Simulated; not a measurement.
# C3PH7F2, r2SCAN: a self-consistent calculation at fixed positions

Program: an electronic-structure code (development build), plane waves with its own PAW datasets. The system is an isolated atom, molecule or cluster in a periodic box.

## Input

Lengths are in Å, energies in eV and positions fractional. Keys for the starting density, mixing and convergence are left out.

```yaml
crystal:
  lattice:
    - [12.851236, 0.0, 0.0]
    - [0.0, 10.938453, 0.0]
    - [0.0, 0.0, 11.201998]
  atoms:
    - { symbol: C, position: [0.359702272, 0.4110703, 0.410097625] }
    - { symbol: C, position: [0.441994768, 0.447636517, 0.501472927] }
    - { symbol: P, position: [0.543292315, 0.539531933, 0.439149841] }
    - { symbol: C, position: [0.639596328, 0.530953259, 0.557897125] }
    - { symbol: H, position: [0.395886802, 0.35511196, 0.346221543] }
    - { symbol: H, position: [0.301789885, 0.368284084, 0.447483021] }
    - { symbol: H, position: [0.321979355, 0.503388152, 0.382303528] }
    - { symbol: F, position: [0.487193086, 0.354563219, 0.559236533] }
    - { symbol: H, position: [0.401165564, 0.501312605, 0.577187658] }
    - { symbol: H, position: [0.510283234, 0.645436781, 0.478581231] }
    - { symbol: F, position: [0.679590837, 0.628300081, 0.585076459] }
    - { symbol: H, position: [0.588022057, 0.494825398, 0.653778457] }
    - { symbol: H, position: [0.698210115, 0.456968952, 0.542590704] }
kpoints:
  mp_grid: { grid: [1, 1, 1], shift: [0.0, 0.0, 0.0] }
magnetization:
  spin_polarized: false
scf:
  occupations: { method: cold, width: 0.0107 }
  lower_state_search: "off"
hamiltonian:
  pseudopotentials: { kind: paw }
  xc: r2scan
basis:
  ecutwfc: 500
```

## Result

- Free energy: -3242.5316 eV per cell, -249.4255 eV per atom (its zero depends on the PAW datasets)
- Energy extrapolated to zero smearing: -3242.5316 eV per cell
- Valence electrons: 38
- k-points at the start of the run: 1
- Spin: not polarised

Electrons near each atom are the smooth valence density's integral over a sphere (radii in Å: C 1.06, P 1.39, H 0.66, F 0.96). The spheres may overlap, only waves up to 11 Å⁻¹ are summed, and the values aren't ionic charges.

| Atom | Electrons |
|---|---|
| C 1 | 4.76 |
| C 2 | 4.93 |
| P 3 | 5.53 |
| C 4 | 5.28 |
| H 5 | 0.93 |
| H 6 | 1.04 |
| H 7 | 0.79 |
| F 8 | 6.90 |
| H 9 | 0.83 |
| H 10 | 0.84 |
| F 11 | 7.04 |
| H 12 | 0.69 |
| H 13 | 0.86 |

Long-wave Fourier components of the smooth valence density, as its integral over the cell times exp(-iG·r), in electrons:

| h k l | d, Å | Re | Im |
|---|---|---|---|
| 1 0 0 | 12.851 | -27.4 | 4.21 |
| 0 0 1 | 11.202 | -32.7 | 3.22 |
| 0 1 0 | 10.938 | -29.7 | -2.85 |
| 1 0 1 | 8.444 | 17.0 | -5.65 |
| 1 0 -1 | 8.444 | 30.4 | -1.80 |
| 1 1 0 | 8.330 | 12.8 | 1.10 |
| 1 -1 0 | 8.330 | 29.9 | -7.58 |
| 0 1 1 | 7.826 | 23.5 | 0.63 |
| 0 1 -1 | 7.826 | 27.5 | 4.52 |
| 1 1 1 | 6.684 | -6.20 | -0.97 |
| 1 1 -1 | 6.684 | -16.3 | -1.00 |
| 1 -1 1 | 6.684 | -20.4 | 8.83 |
| 1 -1 -1 | 6.684 | -30.9 | 4.62 |
| 2 0 0 | 6.426 | 6.99 | -2.33 |

This state isn't known to be the ground state.
